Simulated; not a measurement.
# O2Ir5CuS, r2SCAN: a self-consistent calculation at fixed positions

Program: an electronic-structure code (development build), plane waves with its own PAW datasets. The cell is a known structure type with other elements put in, at an estimated volume. It was generated, and needn't be a real material.

## Input

Lengths are in Å, energies in eV and positions fractional. Keys for the starting density, mixing and convergence are left out.

```yaml
crystal:
  lattice:
    - [4.198727, 0.0, 0.0]
    - [0.0, 4.198727, 0.0]
    - [0.0, 0.0, 7.559462]
  atoms:
    - { symbol: O, position: [0.0, 0.0, 0.2198] }
    - { symbol: O, position: [0.0, 0.0, 0.7802] }
    - { symbol: Ir, position: [0.5, 0.0, 0.2622] }
    - { symbol: Ir, position: [0.0, 0.5, 0.2622] }
    - { symbol: Ir, position: [0.5, 0.0, 0.7378] }
    - { symbol: Ir, position: [0.0, 0.5, 0.7378] }
    - { symbol: Cu, position: [0.0, 0.0, 0.0] }
    - { symbol: Ir, position: [0.0, 0.0, 0.5] }
    - { symbol: S, position: [0.5, 0.5, 0.5] }
kpoints:
  mp_grid: { grid: [4, 4, 3], shift: [0.0, 0.0, 0.5] }
magnetization:
  spin_polarized: false
scf:
  occupations: { method: fermi_dirac }
  lower_state_search: "off"
hamiltonian:
  pseudopotentials: { kind: paw }
  xc: r2scan
basis:
  ecutwfc: 500
```

## Result

- Free energy: -68401.5874 eV per cell, -7600.1764 eV per atom (its zero depends on the PAW datasets)
- Energy extrapolated to zero smearing: -68401.4380 eV per cell
- Valence electrons: 122
- k-points at the start of the run: 12
- Spin: not polarised

Electrons near each atom are the smooth valence density's integral over a sphere (radii in Å: O 0.95, Ir 1.40, Cu 1.40, S 1.32). The spheres may overlap, only waves up to 11 Å⁻¹ are summed, and the values aren't ionic charges.

| Atom | Electrons |
|---|---|
| O 1 | 5.95 |
| O 2 | 5.95 |
| Ir 3 | 15.92 |
| Ir 4 | 15.92 |
| Ir 5 | 15.92 |
| Ir 6 | 15.92 |
| Cu 7 | 20.18 |
| Ir 8 | 16.12 |
| S 9 | 5.16 |

Long-wave Fourier components of the smooth valence density, as its integral over the cell times exp(-iG·r), in electrons:

| h k l | d, Å | Re | Im |
|---|---|---|---|
| 0 0 1 | 7.559 | -5.22 | 0.00 |
| 0 1 0 | 4.199 | 34.9 | 0.00 |
| 1 0 0 | 4.199 | 34.9 | 0.00 |
| 0 0 2 | 3.780 | -24.7 | 0.00 |
| 0 1 1 | 3.671 | 9.03 | 0.00 |
| 0 1 -1 | 3.671 | 9.03 | 0.00 |
| 1 0 1 | 3.671 | 9.03 | 0.00 |
| 1 0 -1 | 3.671 | 9.03 | 0.00 |
| 1 1 0 | 2.969 | -4.37 | 0.00 |
| 1 -1 0 | 2.969 | -4.37 | 0.00 |
| 0 1 2 | 2.809 | 13.8 | 0.00 |
| 0 1 -2 | 2.809 | 13.8 | 0.00 |
| 1 0 2 | 2.809 | 13.8 | 0.00 |
| 1 0 -2 | 2.809 | 13.8 | 0.00 |

This state isn't known to be the ground state.
